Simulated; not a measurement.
# Mg2Cu4O6, LDA: a self-consistent calculation at fixed positions

Program: an electronic-structure code (development build), plane waves with its own PAW datasets. The cell is disordered. It was generated, and needn't be a real material.

## Input

Lengths are in Å, energies in eV and positions fractional. Keys for the starting density, mixing and convergence are left out.

```yaml
crystal:
  lattice:
    - [4.409745, 0.512761, -3.200382]
    - [-0.211134, 5.980425, -0.64157]
    - [0.946247, -0.066321, 4.434425]
  atoms:
    - { symbol: Mg, position: [0.443877, 0.879761, 0.274015] }
    - { symbol: Mg, position: [0.564038, 0.231744, 0.73024] }
    - { symbol: Cu, position: [0.367563, 0.665664, 0.701031] }
    - { symbol: Cu, position: [0.955801, 0.951722, 0.462084] }
    - { symbol: Cu, position: [0.29355, 0.297379, 0.109213] }
    - { symbol: Cu, position: [0.783288, 0.541035, 0.206137] }
    - { symbol: O, position: [0.140753, 0.639384, 0.183244] }
    - { symbol: O, position: [0.080577, 0.264053, 0.408004] }
    - { symbol: O, position: [0.680261, 0.90879, 0.961146] }
    - { symbol: O, position: [0.950785, 0.801786, 0.867902] }
    - { symbol: O, position: [0.765673, 0.570521, 0.727322] }
    - { symbol: O, position: [0.059028, 0.475238, 0.690179] }
kpoints:
  mp_grid: { grid: [4, 3, 4], shift: [0.0, 0.5, 0.0] }
magnetization:
  spin_polarized: false
scf:
  occupations: { method: fermi_dirac }
  lower_state_search: "off"
hamiltonian:
  pseudopotentials: { kind: paw }
  xc: lda
basis:
  ecutwfc: 420
```

## Result

- Free energy: -33338.4840 eV per cell, -2778.2070 eV per atom (its zero depends on the PAW datasets)
- Energy extrapolated to zero smearing: -33338.3721 eV per cell
- Valence electrons: 132
- k-points at the start of the run: 26
- Spin: not polarised

Electrons near each atom are the smooth valence density's integral over a sphere (radii in Å: Mg 1.40, Cu 1.40, O 0.95). The spheres may overlap, only waves up to 11 Å⁻¹ are summed, and the values aren't ionic charges.

| Atom | Electrons |
|---|---|
| Mg 1 | 9.12 |
| Mg 2 | 9.07 |
| Cu 3 | 18.68 |
| Cu 4 | 18.47 |
| Cu 5 | 18.51 |
| Cu 6 | 18.63 |
| O 7 | 5.53 |
| O 8 | 5.47 |
| O 9 | 5.49 |
| O 10 | 5.43 |
| O 11 | 5.50 |
| O 12 | 5.49 |

Long-wave Fourier components of the smooth valence density, as its integral over the cell times exp(-iG·r), in electrons:

| h k l | d, Å | Re | Im |
|---|---|---|---|
| 0 1 0 | 5.949 | -14.8 | 13.8 |
| 1 0 0 | 4.986 | 4.30 | -4.20 |
| 0 0 1 | 4.132 | -2.33 | -7.28 |
| 1 0 -1 | 4.069 | -17.1 | 9.38 |
| 1 1 0 | 3.990 | -6.20 | 5.51 |
| 1 -1 0 | 3.673 | 14.8 | -1.09 |
| 1 1 -1 | 3.620 | -12.7 | -18.5 |
| 0 1 -1 | 3.533 | -5.05 | -6.23 |
| 0 1 1 | 3.270 | -22.8 | -9.35 |
| 1 -1 -1 | 3.146 | 12.9 | 2.64 |
| 0 2 0 | 2.975 | -0.79 | 2.94 |
| 1 0 1 | 2.700 | -11.0 | -12.9 |
| 1 2 0 | 2.654 | 25.3 | 39.1 |
| 2 0 -1 | 2.647 | -30.6 | -18.8 |

This state isn't known to be the ground state.
